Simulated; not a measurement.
# Rb2Au2Te2, r2SCAN: a self-consistent calculation at fixed positions

Program: an electronic-structure code (development build), plane waves with its own PAW datasets. The cell is a known structure type with other elements put in, then strained and with its atoms displaced. It was generated, and needn't be a real material.

## Input

Lengths are in Å, energies in eV and positions fractional. Keys for the starting density, mixing and convergence are left out.

```yaml
crystal:
  lattice:
    - [6.289359, 0.167938, -0.125353]
    - [0.144035, 5.44964, -0.070031]
    - [-0.144748, -0.094286, 7.228214]
  atoms:
    - { symbol: Rb, position: [0.250126, 0.557345, 0.697502] }
    - { symbol: Rb, position: [0.745194, 0.473424, 0.326351] }
    - { symbol: Au, position: [0.005898, 0.020793, 0.959706] }
    - { symbol: Au, position: [0.417582, 0.022153, 0.983421] }
    - { symbol: Te, position: [0.217469, 0.97979, 0.27216] }
    - { symbol: Te, position: [0.730067, 0.983173, 0.683758] }
kpoints:
  mp_grid: { grid: [3, 4, 3], shift: [0.0, 0.0, 0.0] }
magnetization:
  spin_polarized: false
scf:
  occupations: { method: gaussian, width: 0.0621 }
  lower_state_search: "off"
hamiltonian:
  pseudopotentials: { kind: paw }
  xc: r2scan
basis:
  ecutwfc: 500
```

## Result

- Free energy: -46876.3984 eV per cell, -7812.7331 eV per atom (its zero depends on the PAW datasets)
- Energy extrapolated to zero smearing: -46876.3984 eV per cell
- Valence electrons: 88
- k-points at the start of the run: 19
- Spin: not polarised

Electrons near each atom are the smooth valence density's integral over a sphere (radii in Å: Rb 1.40, Au 1.40, Te 1.40). The spheres may overlap, only waves up to 11 Å⁻¹ are summed, and the values aren't ionic charges.

| Atom | Electrons |
|---|---|
| Rb 1 | 7.45 |
| Rb 2 | 7.44 |
| Au 3 | 17.97 |
| Au 4 | 17.91 |
| Te 5 | 14.23 |
| Te 6 | 14.12 |

Long-wave Fourier components of the smooth valence density, as the integral over the cell of the density times exp(-iG·r), in electrons:

| h k l | d, Å | Re | Im |
|---|---|---|---|
| 0 0 1 | 7.222 | 20.4 | 5.54 |
| 1 0 0 | 6.279 | 3.07 | -8.77 |
| 0 1 0 | 5.443 | 45.9 | -0.03 |
| 1 0 -1 | 4.833 | 13.6 | -11.2 |
| 1 0 1 | 4.650 | -9.44 | -13.7 |
| 0 1 -1 | 4.398 | 28.9 | -9.20 |
| 0 1 1 | 4.297 | 25.0 | -0.53 |
| 1 1 0 | 4.224 | 5.14 | -7.81 |
| 1 -1 0 | 4.010 | 0.88 | -7.67 |
| 1 1 -1 | 3.720 | 28.1 | -6.44 |
| 0 0 2 | 3.611 | 0.14 | 5.37 |
| 1 1 1 | 3.576 | -27.5 | -12.1 |
| 1 -1 -1 | 3.516 | 31.5 | -9.12 |
| 1 -1 1 | 3.496 | -25.1 | -8.70 |

This state isn't known to be the ground state.
